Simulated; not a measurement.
# SmPd, PBE +U with spin-orbit coupling: a self-consistent calculation at fixed positions

Program: an electronic-structure code (development build), plane waves with its own PAW datasets. The cell is a known structure type with other elements put in, at an estimated volume. It was generated, and needn't be a real material.

## Input

Lengths are in Å, energies in eV and positions fractional. Keys for the starting density, mixing and convergence are left out.

```yaml
crystal:
  lattice:
    - [3.693126, 0.0, 0.0]
    - [0.0, 3.693126, 0.0]
    - [0.0, 0.0, 3.693126]
  atoms:
    - { symbol: Sm, position: [0.5, 0.5, 0.5] }
    - { symbol: Pd, position: [0.0, 0.0, 0.0] }
kpoints:
  mp_grid: { grid: [5, 5, 5], shift: [0.0, 0.0, 0.0] }
magnetization:
  noncollinear: true
  spin_orbit: true
scf:
  occupations: { method: gaussian, width: 0.251 }
hamiltonian:
  pseudopotentials: { kind: paw_fr }
  xc: pbe
  hubbard:
    projectors: all-electron-ortho-atomic
    sites: [{ species: Sm, l: f, u: 7.84, j: 0.65 }]
basis:
  ecutwfc: 420
```

## Result

- Free energy: -15227.2679 eV per cell, -7613.6340 eV per atom (its zero depends on the PAW datasets)
- Energy extrapolated to zero smearing: -15227.2674 eV per cell
- Valence electrons: 34
- k-points at the start of the run: 10
- Spin: spinor wavefunctions, with every site's spin moment under 0.01 μB

Electrons near each atom are the smooth valence density's integral over a sphere (radii in Å: Sm 1.40, Pd 1.40). The spheres may overlap, only waves up to 11 Å⁻¹ are summed, and the values aren't ionic charges.

| Atom | Electrons |
|---|---|
| Sm 1 | 13.82 |
| Pd 2 | 17.18 |

Eigenvalues of the Hubbard occupation matrices (spin and orbital together):

- Sm 1 4f: 0.00 0.00 0.00 0.00 0.00 0.00 0.00 0.00 0.99 0.99 0.99 0.99 0.99 0.99

Long-wave Fourier components of the smooth valence density, as the integral over the cell of the density times exp(-iG·r), in electrons:

| h k l | d, Å | Re | Im |
|---|---|---|---|
| 0 0 1 | 3.693 | 3.01 | 0.00 |
| 0 1 0 | 3.693 | 3.01 | 0.00 |
| 1 0 0 | 3.693 | 3.01 | 0.00 |
| 0 1 1 | 2.611 | 18.0 | 0.00 |
| 0 1 -1 | 2.611 | 18.0 | 0.00 |
| 1 0 1 | 2.611 | 18.0 | 0.00 |
| 1 0 -1 | 2.611 | 18.0 | 0.00 |
| 1 1 0 | 2.611 | 18.0 | 0.00 |
| 1 -1 0 | 2.611 | 18.0 | 0.00 |
| 1 1 1 | 2.132 | 2.17 | 0.00 |
| 1 1 -1 | 2.132 | 2.17 | 0.00 |
| 1 -1 1 | 2.132 | 2.17 | 0.00 |
| 1 -1 -1 | 2.132 | 2.17 | 0.00 |
| 0 0 2 | 1.847 | 11.0 | 0.00 |

A later search on this cell and these settings reached a state 781 meV per atom lower, so the state above isn't the ground state. An open f shell has many self-consistent states, and a run often ends in a higher one.
